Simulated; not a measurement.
# Cd6I2Ge2, a composed functional: a self-consistent calculation at fixed positions

Program: an electronic-structure code (development build), plane waves with its own PAW datasets. The cell is a known structure type with other elements put in, then strained and with its atoms displaced. It was generated, and needn't be a real material.

## Input

Lengths are in Å, energies in eV and positions fractional. Keys for the starting density, mixing and convergence are left out.

```yaml
crystal:
  lattice:
    - [3.79768, 5.884351, -0.097209]
    - [-3.501871, 5.713566, -0.207247]
    - [0.097924, -0.156426, 6.460045]
  atoms:
    - { symbol: Cd, position: [0.152831, 0.16416, 0.253745] }
    - { symbol: Cd, position: [0.833051, 0.331323, 0.750919] }
    - { symbol: Cd, position: [0.683846, 0.159027, 0.243491] }
    - { symbol: Cd, position: [0.826863, 0.843461, 0.752592] }
    - { symbol: Cd, position: [0.162785, 0.677354, 0.246505] }
    - { symbol: Cd, position: [0.323548, 0.829955, 0.754845] }
    - { symbol: I, position: [0.655358, 0.6791, 0.252098] }
    - { symbol: I, position: [0.333423, 0.32012, 0.740255] }
    - { symbol: Ge, position: [0.014984, 0.993892, 0.005414] }
    - { symbol: Ge, position: [0.987444, 0.014813, 0.499405] }
kpoints:
  mp_grid: { grid: [3, 3, 3], shift: [0.5, 0.0, 0.5] }
magnetization:
  spin_polarized: false
scf:
  occupations: { method: fermi_dirac }
  lower_state_search: "off"
hamiltonian:
  pseudopotentials: { kind: paw }
  xc: { exchange: r2scan, correlation: pbesol }
basis:
  ecutwfc: 500
```

## Result

- Free energy: -73350.6415 eV per cell, -7335.0642 eV per atom (its zero depends on the PAW datasets)
- Energy extrapolated to zero smearing: -73350.6011 eV per cell
- Valence electrons: 182
- k-points at the start of the run: 14
- Spin: not polarised

Electrons near each atom are the smooth valence density's integral over a sphere (radii in Å: Cd 1.40, I 1.40, Ge 1.40). The spheres may overlap, only waves up to 11 Å⁻¹ are summed, and the values aren't ionic charges.

| Atom | Electrons |
|---|---|
| Cd 1 | 18.83 |
| Cd 2 | 18.71 |
| Cd 3 | 18.71 |
| Cd 4 | 18.73 |
| Cd 5 | 18.73 |
| Cd 6 | 18.66 |
| I 7 | 15.07 |
| I 8 | 15.06 |
| Ge 9 | 13.43 |
| Ge 10 | 13.37 |

Long-wave Fourier components of the smooth valence density, as its integral over the cell times exp(-iG·r), in electrons:

| h k l | d, Å | Re | Im |
|---|---|---|---|
| 0 0 1 | 6.451 | 0.53 | -0.48 |
| 1 0 0 | 6.313 | 31.3 | 1.04 |
| 0 1 0 | 6.034 | 33.2 | -0.08 |
| 1 1 0 | 5.788 | 31.9 | -2.13 |
| 0 1 -1 | 4.529 | 3.79 | 4.26 |
| 1 0 -1 | 4.513 | 4.36 | 1.50 |
| 1 0 1 | 4.511 | -4.11 | -3.49 |
| 1 1 -1 | 4.423 | -2.09 | 2.47 |
| 0 1 1 | 4.294 | -2.32 | 1.29 |
| 1 1 1 | 4.202 | 5.01 | -2.50 |
| 1 -1 0 | 3.645 | 14.9 | 4.35 |
| 2 1 0 | 3.483 | 15.0 | -1.94 |
| 1 2 0 | 3.342 | 14.1 | 1.63 |
| 0 0 2 | 3.226 | -85.3 | -1.29 |

This state isn't known to be the ground state.
